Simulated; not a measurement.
# Bi2Os4ClP, PBE with spin-orbit coupling: a self-consistent calculation at fixed positions

Program: an electronic-structure code (development build), plane waves with its own PAW datasets. The cell is a known structure type with other elements put in, then strained and with its atoms displaced. It was generated, and needn't be a real material.

## Input

Lengths are in Å, energies in eV and positions fractional. Keys for the starting density, mixing and convergence are left out.

```yaml
crystal:
  lattice:
    - [4.060682, 0.004529, 0.015704]
    - [0.004529, 4.021617, -0.014775]
    - [0.03615, -0.034012, 9.435486]
  atoms:
    - { symbol: Bi, position: [0.504009, 0.483883, 0.716805] }
    - { symbol: Bi, position: [0.503959, 0.493808, 0.286535] }
    - { symbol: Os, position: [0.501515, 0.005898, 0.849893], spin: 2, spin_axis: [0.00383, -0.0036, 0.99999] }
    - { symbol: Os, position: [3.7e-05, 0.497585, 0.846847], spin: 2, spin_axis: [0.00383, -0.0036, 0.99999] }
    - { symbol: Os, position: [0.493174, 0.003871, 0.156461], spin: 2, spin_axis: [0.00383, -0.0036, 0.99999] }
    - { symbol: Os, position: [0.008305, 0.499249, 0.161884], spin: 2, spin_axis: [0.00383, -0.0036, 0.99999] }
    - { symbol: Cl, position: [0.992164, 0.008056, 0.498164] }
    - { symbol: P, position: [0.998608, 0.993048, 0.001193] }
kpoints:
  mp_grid: { grid: [5, 5, 2], shift: [0.0, 0.5, 0.5] }
magnetization:
  noncollinear: true
  spin_orbit: true
scf:
  occupations: { method: fermi_dirac }
hamiltonian:
  pseudopotentials: { kind: paw_fr }
  xc: pbe
basis:
  ecutwfc: 420
```

## Result

- Free energy: -72355.2140 eV per cell, -9044.4018 eV per atom (its zero depends on the PAW datasets)
- Energy extrapolated to zero smearing: -72355.0961 eV per cell
- Valence electrons: 106
- k-points at the start of the run: 50
- Spin: spinor wavefunctions, with every site's spin moment under 0.01 μB

Electrons near each atom are the smooth valence density's integral over a sphere (radii in Å: Bi 1.40, Os 1.40, Cl 1.28, P 1.39). The spheres may overlap, only waves up to 11 Å⁻¹ are summed, and the values aren't ionic charges.

| Atom | Electrons |
|---|---|
| Bi 1 | 13.82 |
| Bi 2 | 13.88 |
| Os 3 | 15.34 |
| Os 4 | 15.31 |
| Os 5 | 15.35 |
| Os 6 | 15.34 |
| Cl 7 | 6.16 |
| P 8 | 5.30 |

Long-wave Fourier components of the smooth valence density, as its integral over the cell times exp(-iG·r), in electrons:

| h k l | d, Å | Re | Im |
|---|---|---|---|
| 0 0 1 | 9.435 | 25.5 | -0.84 |
| 0 0 2 | 4.718 | -30.3 | 1.39 |
| 1 0 0 | 4.061 | -12.7 | -0.22 |
| 0 1 0 | 4.021 | -12.6 | -2.49 |
| 1 0 1 | 3.740 | 0.58 | -1.01 |
| 1 0 -1 | 3.719 | 2.49 | -0.61 |
| 0 1 -1 | 3.709 | 1.70 | 0.10 |
| 0 1 1 | 3.690 | 3.24 | 0.10 |
| 0 0 3 | 3.145 | -29.1 | 2.18 |
| 1 0 2 | 3.089 | 18.5 | 0.08 |
| 0 1 -2 | 3.071 | 21.0 | 1.61 |
| 1 0 -2 | 3.066 | 20.1 | 0.27 |
| 0 1 2 | 3.050 | 20.9 | 0.79 |
| 1 1 0 | 2.861 | -14.8 | 1.29 |

This state isn't known to be the ground state.
